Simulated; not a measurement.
# N2Nd2Se4, r2SCAN: a self-consistent calculation at fixed positions

Program: an electronic-structure code (development build), plane waves with its own PAW datasets. The cell is a known structure type with other elements put in, at an estimated volume. It was generated, and needn't be a real material.

## Input

Lengths are in Å, energies in eV and positions fractional. Keys for the starting density, mixing and convergence are left out.

```yaml
crystal:
  lattice:
    - [1.88651317, 3.26753304, 0.0]
    - [-1.88651317, 3.26753304, 0.0]
    - [0.0, 0.0, 14.99436832]
  atoms:
    - { symbol: "N", position: [0.3333, 0.3334, 0.25], spin: 0.0 }
    - { symbol: "N", position: [0.6666, 0.6667, 0.75], spin: 0.0 }
    - { symbol: Nd, position: [0.0, 0.0, 0.0], spin: 3.0 }
    - { symbol: Nd, position: [0.0, 0.0, 0.5], spin: 3.0 }
    - { symbol: Se, position: [0.3333, 0.3334, 0.59251], spin: 0.0 }
    - { symbol: Se, position: [0.6666, 0.6667, 0.09251], spin: 0.0 }
    - { symbol: Se, position: [0.3333, 0.3334, 0.90749], spin: 0.0 }
    - { symbol: Se, position: [0.6667, 0.6667, 0.40749], spin: 0.0 }
kpoints:
  mp_grid: { grid: [6, 6, 2], shift: [0.0, 0.0, 0.0] }
magnetization:
  spin_polarized: true
scf:
  occupations: { method: gaussian, width: 0.023 }
hamiltonian:
  pseudopotentials: { kind: paw }
  xc: r2scan
basis:
  ecutwfc: 500
```

## Result

- Free energy: -37368.1654 eV per cell, -4671.0207 eV per atom (its zero depends on the PAW datasets)
- Energy extrapolated to zero smearing: -37368.1654 eV per cell
- Valence electrons: 102
- k-points at the start of the run: 40
- Spin: collinear
- Total spin moment of the cell: about 10.0 μB

Electrons near each atom are the smooth valence density's integral over a sphere (radii in Å: N 1.02, Nd 1.40, Se 1.40). The spheres may overlap, only waves up to 11 Å⁻¹ are summed, and the values aren't ionic charges. The spin moments are the program's own, from other spheres that don't overlap.

| Atom | Electrons | Spin moment, μB |
|---|---|---|
| N 1 | 4.07 | 2.67 |
| N 2 | 4.07 | 2.67 |
| Nd 3 | 12.07 | 2.66 |
| Nd 4 | 12.07 | 2.66 |
| Se 5 | 15.31 | -0.19 |
| Se 6 | 15.31 | -0.19 |
| Se 7 | 15.31 | -0.19 |
| Se 8 | 15.31 | -0.19 |

Long-wave Fourier components of the smooth valence density, as its integral over the cell times exp(-iG·r), in electrons:

| h k l | d, Å | Re | Im |
|---|---|---|---|
| 0 0 2 | 7.497 | 38.5 | 0.00 |
| 0 0 4 | 3.749 | -9.48 | 0.00 |
| 0 1 0 | 3.268 | -12.0 | 0.01 |
| 1 0 0 | 3.268 | -12.0 | 0.00 |
| 1 1 0 | 3.268 | -12.0 | 0.00 |
| 0 1 1 | 3.193 | 15.7 | 0.00 |
| 0 1 -1 | 3.193 | -15.7 | 0.00 |
| 1 0 1 | 3.193 | 15.7 | 0.00 |
| 1 0 -1 | 3.193 | -15.7 | 0.00 |
| 1 1 1 | 3.193 | -15.7 | 0.00 |
| 1 1 -1 | 3.193 | 15.7 | -0.01 |
| 0 1 2 | 2.995 | 7.46 | 0.00 |
| 0 1 -2 | 2.995 | 7.46 | 0.00 |
| 1 0 2 | 2.995 | 7.46 | 0.01 |

This state isn't known to be the ground state. An open f shell has many self-consistent states, and a run often ends in a higher one.
